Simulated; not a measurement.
# C4N8Hg4, LDA: a self-consistent calculation at fixed positions

Program: an electronic-structure code (development build), plane waves with its own PAW datasets. The cell matches entry 4344236 of the Crystallography Open Database, at 0.989 times its volume per atom.

## Input

Lengths are in Å, energies in eV and positions fractional. Keys for the starting density, mixing and convergence are left out.

```yaml
crystal:
  lattice:
    - [6.826493, 0.0, 0.0]
    - [0.0, 6.953616, 0.0]
    - [-2.179903, 0.0, 5.083142]
  atoms:
    - { symbol: C, position: [0.2313, 0.1197, 0.4342] }
    - { symbol: C, position: [0.2687, 0.6197, 0.5658] }
    - { symbol: C, position: [0.7687, 0.8803, 0.5658] }
    - { symbol: C, position: [0.7313, 0.3803, 0.4342] }
    - { symbol: "N", position: [0.218, 0.1267, 0.1846] }
    - { symbol: "N", position: [0.282, 0.6267, 0.8154] }
    - { symbol: "N", position: [0.782, 0.8733, 0.8154] }
    - { symbol: "N", position: [0.718, 0.3733, 0.1846] }
    - { symbol: "N", position: [0.2996, 0.122, 0.6536] }
    - { symbol: "N", position: [0.2004, 0.622, 0.3464] }
    - { symbol: "N", position: [0.7004, 0.878, 0.3464] }
    - { symbol: "N", position: [0.7996, 0.378, 0.6536] }
    - { symbol: Hg, position: [0.7578, 0.1338, 0.9949] }
    - { symbol: Hg, position: [0.7422, 0.6338, 0.0051] }
    - { symbol: Hg, position: [0.2422, 0.8662, 0.0051] }
    - { symbol: Hg, position: [0.2578, 0.3662, 0.9949] }
kpoints:
  mp_grid: { grid: [3, 3, 4], shift: [0.0, 0.5, 0.0] }
magnetization:
  spin_polarized: false
scf:
  occupations: { method: fermi_dirac }
  lower_state_search: "off"
hamiltonian:
  pseudopotentials: { kind: paw }
  xc: lda
basis:
  ecutwfc: 420
```

## Result

- Free energy: -58042.0278 eV per cell, -3627.6267 eV per atom (its zero depends on the PAW datasets)
- Energy extrapolated to zero smearing: -58042.0278 eV per cell
- Valence electrons: 136
- k-points at the start of the run: 14
- Spin: not polarised

Electrons near each atom are the smooth valence density's integral over a sphere (radii in Å: C 1.06, N 1.02, Hg 1.40). The spheres may overlap, only waves up to 11 Å⁻¹ are summed, and the values aren't ionic charges.

| Atom | Electrons |
|---|---|
| C 1 | 5.29 |
| C 2 | 5.29 |
| C 3 | 5.29 |
| C 4 | 5.29 |
| N 5 | 5.18 |
| N 6 | 5.18 |
| N 7 | 5.18 |
| N 8 | 5.18 |
| N 9 | 5.43 |
| N 10 | 5.43 |
| N 11 | 5.43 |
| N 12 | 5.43 |
| Hg 13 | 18.67 |
| Hg 14 | 18.67 |
| Hg 15 | 18.67 |
| Hg 16 | 18.67 |

Long-wave Fourier components of the smooth valence density, as its integral over the cell times exp(-iG·r), in electrons:

| h k l | d, Å | Re | Im |
|---|---|---|---|
| 0 0 1 | 5.083 | 52.0 | 0.00 |
| 1 1 0 | 4.658 | 1.66 | 0.00 |
| 1 -1 0 | 4.658 | 1.66 | 0.00 |
| 0 1 1 | 4.104 | -2.85 | 0.00 |
| 0 1 -1 | 4.104 | 2.85 | 0.00 |
| 1 1 -1 | 4.080 | 9.55 | 0.00 |
| 1 -1 -1 | 4.080 | 9.55 | 0.00 |
| 0 2 0 | 3.477 | -5.17 | 0.00 |
| 2 0 -1 | 3.317 | -30.2 | 0.00 |
| 2 0 0 | 3.137 | -84.2 | 0.00 |
| 1 2 0 | 3.041 | 14.7 | 0.00 |
| 1 -2 0 | 3.041 | -14.7 | 0.00 |
| 1 1 1 | 3.022 | -0.67 | 0.00 |
| 1 -1 1 | 3.022 | -0.67 | 0.00 |

This state isn't known to be the ground state.
